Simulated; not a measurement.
# B2Ir3Lu, a composed functional: a self-consistent calculation at fixed positions

Program: an electronic-structure code (development build), plane waves with its own PAW datasets. The cell is a known structure type with other elements put in, at an estimated volume. It was generated, and needn't be a real material.

## Input

Lengths are in Å, energies in eV and positions fractional. Keys for the starting density, mixing and convergence are left out.

```yaml
crystal:
  lattice:
    - [5.41767156, 0.0, 0.0]
    - [-2.70883578, 4.69184243, 0.0]
    - [0.0, 0.0, 3.04303253]
  atoms:
    - { symbol: B, position: [0.3333, 0.6667, 0.0] }
    - { symbol: B, position: [0.6666, 0.3333, 0.0] }
    - { symbol: Ir, position: [0.5, 0.0, 0.5] }
    - { symbol: Ir, position: [0.5, 0.5, 0.5] }
    - { symbol: Ir, position: [0.0, 0.5, 0.5] }
    - { symbol: Lu, position: [0.0, 0.0, 0.0] }
kpoints:
  mp_grid: { grid: [4, 4, 6], shift: [0.0, 0.0, 0.5] }
magnetization:
  spin_polarized: false
scf:
  occupations: { method: fermi_dirac }
  lower_state_search: "off"
hamiltonian:
  pseudopotentials: { kind: paw }
  xc: { exchange: pbe, correlation: lda }
basis:
  ecutwfc: 420
```

## Result

- Free energy: -51212.9871 eV per cell, -8535.4979 eV per atom (its zero depends on the PAW datasets)
- Energy extrapolated to zero smearing: -51212.9596 eV per cell
- Valence electrons: 82
- k-points at the start of the run: 21
- Spin: not polarised

Electrons near each atom are the smooth valence density's integral over a sphere (radii in Å: B 1.15, Ir 1.40, Lu 1.40). The spheres may overlap, only waves up to 11 Å⁻¹ are summed, and the values aren't ionic charges.

| Atom | Electrons |
|---|---|
| B 1 | 3.34 |
| B 2 | 3.34 |
| Ir 3 | 16.48 |
| Ir 4 | 16.47 |
| Ir 5 | 16.47 |
| Lu 6 | 22.96 |

Long-wave Fourier components of the smooth valence density, as the integral over the cell of the density times exp(-iG·r), in electrons:

| h k l | d, Å | Re | Im |
|---|---|---|---|
| 0 1 0 | 4.692 | 5.25 | 0.00 |
| 1 0 0 | 4.692 | 5.25 | 0.00 |
| 1 -1 0 | 4.692 | 5.25 | 0.00 |
| 0 0 1 | 3.043 | -10.2 | 0.00 |
| 1 1 0 | 2.709 | 9.31 | 0.00 |
| 1 -2 0 | 2.709 | 9.31 | 0.00 |
| 2 -1 0 | 2.709 | 9.31 | 0.00 |
| 0 1 1 | 2.553 | 22.7 | 0.00 |
| 0 1 -1 | 2.553 | 22.7 | 0.00 |
| 1 0 1 | 2.553 | 22.7 | 0.00 |
| 1 0 -1 | 2.553 | 22.7 | 0.00 |
| 1 -1 1 | 2.553 | 22.7 | 0.00 |
| 1 -1 -1 | 2.553 | 22.7 | 0.00 |
| 0 2 0 | 2.346 | 35.8 | 0.00 |

This state isn't known to be the ground state.
